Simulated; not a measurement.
# Ho2Br2O2, a composed functional: a self-consistent calculation at fixed positions

Program: an electronic-structure code (development build), plane waves with its own PAW datasets. The cell is a known structure type with other elements put in, at an estimated volume. It was generated, and needn't be a real material.

## Input

Lengths are in Å, energies in eV and positions fractional. Keys for the starting density, mixing and convergence are left out.

```yaml
crystal:
  lattice:
    - [3.935783, 0.0, 0.0]
    - [0.0, 3.935783, 0.0]
    - [0.0, 0.0, 7.555281]
  atoms:
    - { symbol: Ho, position: [0.0, 0.5, 0.1789], spin: 4.0 }
    - { symbol: Ho, position: [0.5, 0.0, 0.8211], spin: -4.0 }
    - { symbol: Br, position: [0.0, 0.5, 0.6183] }
    - { symbol: Br, position: [0.5, 0.0, 0.3817] }
    - { symbol: O, position: [0.0, 0.0, 0.0] }
    - { symbol: O, position: [0.5, 0.5, 0.0] }
kpoints:
  mp_grid: { grid: [5, 5, 3], shift: [0, 0, 0] }
magnetization:
  spin_polarized: true
scf:
  occupations: { method: fermi_dirac }
hamiltonian:
  pseudopotentials: { kind: paw }
  xc:
    exchange: hjs_pbesol
    correlation: pbesol
    exx: { coeff: 0.194, omega: 0.242 }
basis:
  ecutwfc: 420
```

## Result

- Free energy: -29093.7757 eV per cell, -4848.9626 eV per atom (its zero depends on the PAW datasets)
- Energy extrapolated to zero smearing: -29093.7757 eV per cell
- Valence electrons: 68
- k-points at the start of the run: 12
- Spin: collinear
- Total spin moment of the cell: about 0.0 μB

Electrons near each atom are the smooth valence density's integral over a sphere (radii in Å: Ho 1.40, Br 1.40, O 0.95). The spheres may overlap, only waves up to 11 Å⁻¹ are summed, and the values aren't ionic charges. The spin moments are the program's own, from other spheres that don't overlap.

| Atom | Electrons | Spin moment, μB |
|---|---|---|
| Ho 1 | 18.61 | 3.96 |
| Ho 2 | 18.61 | -3.96 |
| Br 3 | 6.14 | 0.00 |
| Br 4 | 6.14 | 0.00 |
| O 5 | 5.65 | 0.00 |
| O 6 | 5.65 | 0.00 |

Long-wave Fourier components of the smooth valence density, as its integral over the cell times exp(-iG·r), in electrons:

| h k l | d, Å | Re | Im |
|---|---|---|---|
| 0 0 1 | 7.555 | 19.3 | 0.00 |
| 0 0 2 | 3.778 | -8.05 | 0.00 |
| 0 1 1 | 3.491 | 0.00 | 21.5 |
| 0 1 -1 | 3.491 | 0.00 | -21.5 |
| 1 0 1 | 3.491 | 0.00 | -21.5 |
| 1 0 -1 | 3.491 | 0.00 | 21.5 |
| 1 1 0 | 2.783 | -21.6 | 0.00 |
| 1 -1 0 | 2.783 | -21.6 | 0.00 |
| 0 1 2 | 2.725 | 0.00 | 24.2 |
| 0 1 -2 | 2.725 | 0.00 | -24.2 |
| 1 0 2 | 2.725 | 0.00 | -24.2 |
| 1 0 -2 | 2.725 | 0.00 | 24.2 |
| 1 1 1 | 2.611 | 0.90 | 0.00 |
| 1 1 -1 | 2.611 | 0.90 | 0.00 |

This state isn't known to be the ground state. An open f shell has many self-consistent states, and a run often ends in a higher one.
